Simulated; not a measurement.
# Pd6Pb4As2, r2SCAN: a self-consistent calculation at fixed positions

Program: an electronic-structure code (development build), plane waves with its own PAW datasets. The cell is disordered. It was generated, and needn't be a real material.

## Input

Lengths are in Å, energies in eV and positions fractional. Keys for the starting density, mixing and convergence are left out.

```yaml
crystal:
  lattice:
    - [5.425842, -0.483855, 0.351588]
    - [0.672521, 5.922377, 1.00225]
    - [-0.400346, 1.194201, 7.909887]
  atoms:
    - { symbol: Pd, position: [0.416941, 0.233472, 0.736265] }
    - { symbol: Pd, position: [0.286206, 0.224641, 0.386681] }
    - { symbol: Pb, position: [0.403185, 0.810105, 0.68034] }
    - { symbol: Pb, position: [0.755177, 0.775781, 0.952715] }
    - { symbol: Pb, position: [0.698224, 0.276529, 0.019173] }
    - { symbol: Pb, position: [0.089332, 0.763043, 0.404551] }
    - { symbol: As, position: [0.838265, 0.461001, 0.271301] }
    - { symbol: As, position: [0.685317, 0.545817, 0.542149] }
    - { symbol: Pd, position: [0.558931, 0.891715, 0.277233] }
    - { symbol: Pd, position: [0.888067, 0.121924, 0.616367] }
    - { symbol: Pd, position: [0.027526, 0.50793, 0.776124] }
    - { symbol: Pd, position: [0.178337, 0.978127, 0.034043] }
kpoints:
  mp_grid: { grid: [4, 3, 3], shift: [0.5, 0.0, 0.0] }
magnetization:
  spin_polarized: false
scf:
  occupations: { method: fermi_dirac, width: 0.0437 }
  lower_state_search: "off"
hamiltonian:
  pseudopotentials: { kind: paw }
  xc: r2scan
basis:
  ecutwfc: 500
```

## Result

- Free energy: -99324.6483 eV per cell, -8277.0540 eV per atom (its zero depends on the PAW datasets)
- Energy extrapolated to zero smearing: -99324.6299 eV per cell
- Valence electrons: 194
- k-points at the start of the run: 18
- Spin: not polarised

Electrons near each atom are the smooth valence density's integral over a sphere (radii in Å: Pd 1.40, Pb 1.40, As 1.40). The spheres may overlap, only waves up to 11 Å⁻¹ are summed, and the values aren't ionic charges.

| Atom | Electrons |
|---|---|
| Pd 1 | 17.34 |
| Pd 2 | 17.14 |
| Pb 3 | 12.19 |
| Pb 4 | 12.17 |
| Pb 5 | 12.14 |
| Pb 6 | 12.15 |
| As 7 | 14.09 |
| As 8 | 14.30 |
| Pd 9 | 17.34 |
| Pd 10 | 17.16 |
| Pd 11 | 17.34 |
| Pd 12 | 17.17 |

Long-wave Fourier components of the smooth valence density, as its integral over the cell times exp(-iG·r), in electrons:

| h k l | d, Å | Re | Im |
|---|---|---|---|
| 0 0 1 | 7.629 | -16.9 | 9.64 |
| 0 1 0 | 5.754 | 7.54 | -6.94 |
| 0 1 1 | 5.462 | 21.4 | -5.45 |
| 1 0 0 | 5.455 | 1.29 | 8.37 |
| 1 0 -1 | 4.459 | -0.72 | 0.49 |
| 1 0 1 | 4.416 | 7.80 | 7.86 |
| 0 1 -1 | 4.040 | 0.74 | 13.7 |
| 1 1 0 | 4.032 | -21.7 | -22.6 |
| 1 1 1 | 3.913 | -13.0 | 9.45 |
| 1 -1 0 | 3.890 | -8.49 | -26.8 |
| 0 0 2 | 3.815 | -10.5 | 2.57 |
| 1 -1 -1 | 3.809 | 1.88 | -8.38 |
| 0 1 2 | 3.748 | 6.73 | -6.94 |
| 1 1 -1 | 3.296 | 16.8 | -4.26 |

This state isn't known to be the ground state.
